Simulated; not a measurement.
# Sc2Si4, a composed functional: a self-consistent calculation at fixed positions

Program: an electronic-structure code (development build), plane waves with its own PAW datasets. The cell is strained, with displaced atoms. It was generated, and needn't be a real material.

## Input

Lengths are in Å, energies in eV and positions fractional. Keys for the starting density, mixing and convergence are left out.

```yaml
crystal:
  lattice:
    - [5.359857, 3.15812, -0.083038]
    - [-1.764488, 3.119788, 0.046801]
    - [-0.068644, 0.01751, 3.763852]
  atoms:
    - { symbol: Sc, position: [0.958899, 0.955292, 0.038594] }
    - { symbol: Sc, position: [0.546648, 0.467123, 0.080155] }
    - { symbol: Si, position: [0.207479, 0.468313, 0.58258] }
    - { symbol: Si, position: [0.703816, 0.998716, 0.47279] }
    - { symbol: Si, position: [0.343555, 0.999015, 0.549974] }
    - { symbol: Si, position: [0.821004, 0.537, 0.468234] }
kpoints:
  mp_grid: { grid: [3, 5, 5], shift: [0.5, 0.5, 0.5] }
magnetization:
  spin_polarized: false
scf:
  occupations: { method: fermi_dirac }
  lower_state_search: "off"
hamiltonian:
  pseudopotentials: { kind: paw }
  xc: { exchange: r2scan, correlation: pbe }
basis:
  ecutwfc: 500
```

## Result

- Free energy: -6832.2997 eV per cell, -1138.7166 eV per atom (its zero depends on the PAW datasets)
- Energy extrapolated to zero smearing: -6832.2537 eV per cell
- Valence electrons: 38
- k-points at the start of the run: 38
- Spin: not polarised

Electrons near each atom are the smooth valence density's integral over a sphere (radii in Å: Sc 1.40, Si 1.40). The spheres may overlap, only waves up to 11 Å⁻¹ are summed, and the values aren't ionic charges.

| Atom | Electrons |
|---|---|
| Sc 1 | 10.03 |
| Sc 2 | 10.12 |
| Si 3 | 4.30 |
| Si 4 | 4.97 |
| Si 5 | 4.40 |
| Si 6 | 4.89 |

Long-wave Fourier components of the smooth valence density, as its integral over the cell times exp(-iG·r), in electrons:

| h k l | d, Å | Re | Im |
|---|---|---|---|
| 1 0 0 | 6.218 | -0.36 | 5.46 |
| 0 0 1 | 3.762 | 6.91 | -4.77 |
| 0 1 0 | 3.583 | -0.06 | 0.63 |
| 1 0 -1 | 3.258 | -2.11 | 1.63 |
| 1 0 1 | 3.181 | 3.80 | 4.53 |
| 1 1 0 | 3.129 | 9.69 | 3.21 |
| 2 0 0 | 3.109 | 7.53 | 0.50 |
| 1 -1 0 | 3.080 | 11.0 | -3.13 |
| 0 1 1 | 2.630 | 0.25 | 1.72 |
| 0 1 -1 | 2.561 | 0.34 | -0.85 |
| 2 0 -1 | 2.429 | 10.3 | 2.90 |
| 1 -1 -1 | 2.427 | 10.8 | 1.20 |
| 1 1 1 | 2.417 | 10.0 | -1.57 |
| 1 1 -1 | 2.394 | 9.19 | 5.63 |

This state isn't known to be the ground state.
